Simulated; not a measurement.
# V3Ta, PBEsol with spin-orbit coupling: a self-consistent calculation at fixed positions

Program: an electronic-structure code (development build), plane waves with its own PAW datasets. The cell is a known structure type with other elements put in, at an estimated volume. It was generated, and needn't be a real material.

## Input

Lengths are in Å, energies in eV and positions fractional. Keys for the starting density, mixing and convergence are left out.

```yaml
crystal:
  lattice:
    - [0.0, 3.803682, 0.0]
    - [3.803682, 0.0, 0.0]
    - [1.901841, 1.901841, -3.910538]
  atoms:
    - { symbol: V, position: [0.75, 0.25, 0.5], spin: 2, spin_axis: [0.40071, 0.40071, -0.82393] }
    - { symbol: V, position: [0.25, 0.75, 0.5], spin: 2, spin_axis: [0.40071, 0.40071, -0.82393] }
    - { symbol: Ta, position: [0.0, 0.0, 0.0] }
    - { symbol: V, position: [0.5, 0.5, 0.0], spin: 2, spin_axis: [0.40071, 0.40071, -0.82393] }
kpoints:
  mp_grid: { grid: [5, 5, 5], shift: [0.0, 0.0, 0.5] }
magnetization:
  noncollinear: true
  spin_orbit: true
scf:
  occupations: { method: fermi_dirac }
hamiltonian:
  pseudopotentials: { kind: paw_fr }
  xc: pbesol
basis:
  ecutwfc: 420
```

## Result

- Free energy: -18483.6669 eV per cell, -4620.9167 eV per atom (its zero depends on the PAW datasets)
- Energy extrapolated to zero smearing: -18483.5652 eV per cell
- Valence electrons: 52
- k-points at the start of the run: 39
- Spin: spinor wavefunctions, with every site's spin moment under 0.01 μB

Electrons near each atom are the smooth valence density's integral over a sphere (radii in Å: V 1.40, Ta 1.40). The spheres may overlap, only waves up to 11 Å⁻¹ are summed, and the values aren't ionic charges.

| Atom | Electrons |
|---|---|
| V 1 | 12.55 |
| V 2 | 12.55 |
| Ta 3 | 11.58 |
| V 4 | 12.57 |

Long-wave Fourier components of the smooth valence density, as its integral over the cell times exp(-iG·r), in electrons:

| h k l | d, Å | Re | Im |
|---|---|---|---|
| 0 0 1 | 3.910 | -1.30 | 0.00 |
| 0 1 0 | 3.421 | -1.53 | 0.00 |
| 0 1 1 | 3.421 | -1.53 | 0.00 |
| 1 0 0 | 3.421 | -1.53 | 0.00 |
| 1 0 1 | 3.421 | -1.53 | 0.00 |
| 1 1 1 | 2.690 | -1.93 | 0.00 |
| 1 -1 0 | 2.690 | -1.93 | 0.00 |
| 1 1 0 | 2.216 | 23.2 | 0.00 |
| 1 1 2 | 2.216 | 23.2 | 0.00 |
| 1 -1 1 | 2.216 | 23.2 | 0.00 |
| 1 -1 -1 | 2.216 | 23.2 | 0.00 |
| 0 1 2 | 2.150 | -2.18 | 0.00 |
| 0 1 -1 | 2.150 | -2.18 | 0.00 |
| 1 0 2 | 2.150 | -2.18 | 0.00 |

This state isn't known to be the ground state.
